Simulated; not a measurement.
# N4H8MnCl2, PBEsol: a self-consistent calculation at fixed positions

Program: an electronic-structure code (development build), plane waves with its own PAW datasets. The cell matches entry 8104211 of the Crystallography Open Database, at 0.986 times its volume per atom.

## Input

Lengths are in Å, energies in eV and positions fractional. Keys for the starting density, mixing and convergence are left out.

```yaml
crystal:
  lattice:
    - [4.518581, 3.986105, 0.0]
    - [4.518581, -3.986105, 0.0]
    - [1.141041, 0.0, -4.114466]
  atoms:
    - { symbol: "N", position: [0.2477, 0.8489, 0.6113] }
    - { symbol: "N", position: [0.1511, 0.7523, 0.3887] }
    - { symbol: "N", position: [0.7523, 0.1511, 0.3887] }
    - { symbol: "N", position: [0.8489, 0.2477, 0.6113] }
    - { symbol: H, position: [0.33, 0.988, 0.48] }
    - { symbol: H, position: [0.012, 0.67, 0.52] }
    - { symbol: H, position: [0.67, 0.012, 0.52] }
    - { symbol: H, position: [0.988, 0.33, 0.48] }
    - { symbol: Mn, position: [0.0, 0.0, 0.0] }
    - { symbol: Cl, position: [0.283, 0.283, 0.0] }
    - { symbol: Cl, position: [0.717, 0.717, 0.0] }
    - { symbol: H, position: [0.367, 0.729, 0.703] }
    - { symbol: H, position: [0.271, 0.633, 0.297] }
    - { symbol: H, position: [0.633, 0.271, 0.297] }
    - { symbol: H, position: [0.729, 0.367, 0.703] }
kpoints:
  mp_grid: { grid: [3, 3, 5], shift: [0.5, 0.5, 0.5] }
magnetization:
  spin_polarized: false
scf:
  occupations: { method: fermi_dirac }
  lower_state_search: "off"
hamiltonian:
  pseudopotentials: { kind: paw }
  xc: pbesol
basis:
  ecutwfc: 420
```

## Result

- Free energy: -7633.3908 eV per cell, -508.8927 eV per atom (its zero depends on the PAW datasets)
- Energy extrapolated to zero smearing: -7633.2596 eV per cell
- Valence electrons: 57
- k-points at the start of the run: 16
- Spin: not polarised

Electrons near each atom are the smooth valence density's integral over a sphere (radii in Å: N 1.02, H 0.66, Mn 1.40, Cl 1.28). The spheres may overlap, only waves up to 11 Å⁻¹ are summed, and the values aren't ionic charges.

| Atom | Electrons |
|---|---|
| N 1 | 5.43 |
| N 2 | 5.43 |
| N 3 | 5.43 |
| N 4 | 5.43 |
| H 5 | 0.93 |
| H 6 | 0.93 |
| H 7 | 0.93 |
| H 8 | 0.93 |
| Mn 9 | 14.24 |
| Cl 10 | 6.17 |
| Cl 11 | 6.17 |
| H 12 | 0.93 |
| H 13 | 0.93 |
| H 14 | 0.93 |
| H 15 | 0.93 |

Long-wave Fourier components of the smooth valence density, as its integral over the cell times exp(-iG·r), in electrons:

| h k l | d, Å | Re | Im |
|---|---|---|---|
| 0 1 0 | 5.880 | 15.9 | 0.00 |
| 1 0 0 | 5.880 | 15.9 | 0.00 |
| 1 1 0 | 4.354 | 17.7 | 0.00 |
| 0 0 1 | 4.114 | 6.21 | 0.00 |
| 1 -1 0 | 3.986 | 5.45 | 0.00 |
| 0 1 1 | 3.699 | 6.43 | 0.00 |
| 1 0 1 | 3.699 | 6.43 | 0.00 |
| 1 1 1 | 3.493 | 1.26 | 0.00 |
| 0 1 -1 | 3.117 | 5.18 | 0.00 |
| 1 0 -1 | 3.117 | 5.18 | 0.00 |
| 0 2 0 | 2.940 | -5.38 | 0.00 |
| 2 0 0 | 2.940 | -5.38 | 0.00 |
| 1 -1 1 | 2.863 | 25.9 | 0.00 |
| 1 -1 -1 | 2.863 | 25.9 | 0.00 |

This state isn't known to be the ground state.
